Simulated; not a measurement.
# B2Na2P4K4, RPBE: a self-consistent calculation at fixed positions

Program: an electronic-structure code (development build), plane waves with its own PAW datasets. The cell is strained, with displaced atoms. It was generated, and needn't be a real material.

## Input

Lengths are in Å, energies in eV and positions fractional. Keys for the starting density, mixing and convergence are left out.

```yaml
crystal:
  lattice:
    - [0.080689, 4.990793, -0.054381]
    - [6.260525, -2.394102, -0.055988]
    - [0.113722, 2.607099, -10.355348]
  atoms:
    - { symbol: B, position: [0.515783, 0.000916, 0.001914] }
    - { symbol: Na, position: [0.2906, 0.441487, 0.839445] }
    - { symbol: Na, position: [0.626782, 0.520335, 0.153751] }
    - { symbol: P, position: [0.43256, 0.314326, 0.365993] }
    - { symbol: P, position: [0.509333, 0.681895, 0.620908] }
    - { symbol: K, position: [0.029817, 0.85819, 0.809151] }
    - { symbol: K, position: [0.995217, 0.129173, 0.166412] }
    - { symbol: B, position: [0.460757, 0.511544, 0.513112] }
    - { symbol: P, position: [0.319678, 0.756743, 0.087207] }
    - { symbol: P, position: [0.661597, 0.214467, 0.902429] }
    - { symbol: K, position: [0.194669, 0.804824, 0.428926] }
    - { symbol: K, position: [0.815842, 0.257218, 0.588167] }
kpoints:
  mp_grid: { grid: [4, 3, 2], shift: [0.5, 0.5, 0.5] }
magnetization:
  spin_polarized: false
scf:
  occupations: { method: methfessel_paxton, width: 0.1112 }
  lower_state_search: "off"
hamiltonian:
  pseudopotentials: { kind: paw }
  xc: rpbe
basis:
  ecutwfc: 420
```

## Result

- Free energy: -12499.4608 eV per cell, -1041.6217 eV per atom (its zero depends on the PAW datasets)
- Energy extrapolated to zero smearing: -12499.4608 eV per cell
- Valence electrons: 80
- k-points at the start of the run: 12
- Spin: not polarised

Electrons near each atom are the smooth valence density's integral over a sphere (radii in Å: B 1.15, Na 1.40, P 1.39, K 1.40). The spheres may overlap, only waves up to 11 Å⁻¹ are summed, and the values aren't ionic charges.

| Atom | Electrons |
|---|---|
| B 1 | 3.23 |
| Na 2 | 8.29 |
| Na 3 | 8.34 |
| P 4 | 4.52 |
| P 5 | 5.06 |
| K 6 | 7.83 |
| K 7 | 7.83 |
| B 8 | 3.19 |
| P 9 | 4.71 |
| P 10 | 4.87 |
| K 11 | 7.85 |
| K 12 | 7.85 |

Long-wave Fourier components of the smooth valence density, as its integral over the cell times exp(-iG·r), in electrons:

| h k l | d, Å | Re | Im |
|---|---|---|---|
| 0 0 1 | 10.325 | 3.41 | 1.64 |
| 0 1 0 | 6.298 | -5.86 | -1.75 |
| 0 1 1 | 5.424 | 0.91 | -2.41 |
| 0 1 -1 | 5.330 | 2.27 | -0.74 |
| 0 0 2 | 5.162 | 0.16 | -2.54 |
| 1 0 1 | 4.600 | 0.69 | 3.62 |
| 1 0 0 | 4.546 | -3.11 | -4.85 |
| 1 -1 1 | 4.490 | 1.73 | -2.06 |
| 1 -1 0 | 4.467 | 4.21 | 0.52 |
| 0 1 2 | 4.032 | -0.90 | 3.70 |
| 0 1 -2 | 3.954 | 5.19 | -0.98 |
| 1 0 2 | 3.925 | 11.3 | 1.94 |
| 1 -1 2 | 3.839 | -6.35 | -0.88 |
| 1 0 -1 | 3.827 | -3.45 | -2.46 |

This state isn't known to be the ground state.
